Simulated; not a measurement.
# Ga15P16, r2SCAN: a self-consistent calculation at fixed positions

Program: an electronic-structure code (development build), plane waves with its own PAW datasets. The cell is a crystal's, with a point defect. It was generated, and needn't be a real material.

## Input

Lengths are in Å, energies in eV and positions fractional. Keys for the starting density, mixing and convergence are left out.

```yaml
crystal:
  lattice:
    - [-5.41671167, 5.41671167, 5.41671167]
    - [5.41671167, -5.41671167, 5.41671167]
    - [5.41671167, 5.41671167, -5.41671167]
  atoms:
    - { symbol: Ga, position: [0.0, 0.25, 0.75] }
    - { symbol: Ga, position: [0.0, 0.5, 0.5] }
    - { symbol: Ga, position: [0.0, 0.75, 0.25] }
    - { symbol: Ga, position: [0.25, 0.0, 0.75] }
    - { symbol: Ga, position: [0.25, 0.25, 0.5] }
    - { symbol: Ga, position: [0.25, 0.5, 0.25] }
    - { symbol: Ga, position: [0.25, 0.75, 0.0] }
    - { symbol: Ga, position: [0.5, 0.0, 0.5] }
    - { symbol: Ga, position: [0.5, 0.25, 0.25] }
    - { symbol: Ga, position: [0.5, 0.5, 0.0] }
    - { symbol: Ga, position: [0.5, 0.75, 0.75] }
    - { symbol: Ga, position: [0.75, 0.0, 0.25] }
    - { symbol: Ga, position: [0.75, 0.25, 0.0] }
    - { symbol: Ga, position: [0.75, 0.5, 0.75] }
    - { symbol: Ga, position: [0.75, 0.75, 0.5] }
    - { symbol: P, position: [0.262228919, 0.262228919, 0.262228919], spin: 0.75 }
    - { symbol: P, position: [0.25, 0.5, 0.0] }
    - { symbol: P, position: [0.25, 0.75, 0.75] }
    - { symbol: P, position: [0.25, 0.0, 0.5] }
    - { symbol: P, position: [0.5, 0.25, 0.0] }
    - { symbol: P, position: [0.5, 0.5, 0.75] }
    - { symbol: P, position: [0.5, 0.75, 0.5] }
    - { symbol: P, position: [0.5, 0.0, 0.25] }
    - { symbol: P, position: [0.75, 0.25, 0.75] }
    - { symbol: P, position: [0.75, 0.5, 0.5] }
    - { symbol: P, position: [0.75, 0.75, 0.25] }
    - { symbol: P, position: [0.737771081, 0.0, 0.0], spin: 0.75 }
    - { symbol: P, position: [0.0, 0.25, 0.5] }
    - { symbol: P, position: [0.0, 0.5, 0.25] }
    - { symbol: P, position: [0.0, 0.737771081, 0.0], spin: 0.75 }
    - { symbol: P, position: [0.0, 0.0, 0.737771081], spin: 0.75 }
kpoints:
  mp_grid: { grid: [3, 3, 3], shift: [0.5, 0.5, 0.5] }
magnetization:
  spin_polarized: true
scf:
  occupations: { method: fermi_dirac, width: 0.0323 }
hamiltonian:
  pseudopotentials: { kind: paw }
  xc: r2scan
basis:
  ecutwfc: 500
```

## Result

- Free energy: -69012.4307 eV per cell, -2226.2074 eV per atom (its zero depends on the PAW datasets)
- Energy extrapolated to zero smearing: -69012.4295 eV per cell
- Valence electrons: 275
- k-points at the start of the run: 4
- Spin: collinear

Electrons near each atom are the smooth valence density's integral over a sphere (radii in Å: Ga 1.40, P 1.39). The spheres may overlap, only waves up to 11 Å⁻¹ are summed, and the values aren't ionic charges. The spin moments are the program's own, from other spheres that don't overlap.

| Atom | Electrons | Spin moment, μB |
|---|---|---|
| Ga 1 | 12.37 | 0.00 |
| Ga 2 | 12.35 | 0.01 |
| Ga 3 | 12.37 | 0.00 |
| Ga 4 | 12.37 | 0.00 |
| Ga 5 | 12.37 | 0.00 |
| Ga 6 | 12.37 | 0.00 |
| Ga 7 | 12.37 | 0.00 |
| Ga 8 | 12.35 | 0.01 |
| Ga 9 | 12.37 | 0.00 |
| Ga 10 | 12.35 | 0.01 |
| Ga 11 | 12.37 | 0.00 |
| Ga 12 | 12.37 | 0.00 |
| Ga 13 | 12.37 | 0.00 |
| Ga 14 | 12.37 | 0.00 |
| Ga 15 | 12.37 | 0.00 |
| P 16 | 4.53 | 0.29 |
| P 17 | 4.71 | 0.03 |
| P 18 | 4.71 | 0.03 |
| P 19 | 4.71 | 0.03 |
| P 20 | 4.71 | 0.03 |
| P 21 | 4.71 | 0.03 |
| P 22 | 4.71 | 0.03 |
| P 23 | 4.71 | 0.03 |
| P 24 | 4.71 | 0.03 |
| P 25 | 4.71 | 0.03 |
| P 26 | 4.71 | 0.03 |
| P 27 | 4.53 | 0.29 |
| P 28 | 4.71 | 0.03 |
| P 29 | 4.71 | 0.03 |
| P 30 | 4.53 | 0.29 |
| P 31 | 4.53 | 0.29 |

Long-wave Fourier components of the smooth valence density, as its integral over the cell times exp(-iG·r), in electrons:

| h k l | d, Å | Re | Im |
|---|---|---|---|
| 0 0 1 | 7.660 | -12.7 | 0.00 |
| 0 1 0 | 7.660 | -12.7 | 0.00 |
| 0 1 -1 | 7.660 | -12.7 | 0.00 |
| 1 0 0 | 7.660 | -12.7 | 0.00 |
| 1 0 -1 | 7.660 | -12.7 | 0.00 |
| 1 -1 0 | 7.660 | -12.7 | 0.00 |
| 1 1 -1 | 5.417 | -12.4 | 0.00 |
| 1 -1 1 | 5.417 | -12.4 | 0.00 |
| 1 -1 -1 | 5.417 | -12.4 | 0.00 |
| 0 2 -1 | 4.423 | -11.1 | -0.43 |
| 1 1 0 | 4.423 | -11.1 | 0.43 |
| 1 1 -2 | 4.423 | -11.1 | 0.43 |
| 2 0 -1 | 4.423 | -11.1 | -0.43 |
| 0 1 1 | 4.423 | -11.1 | 0.43 |

This state isn't known to be the ground state.
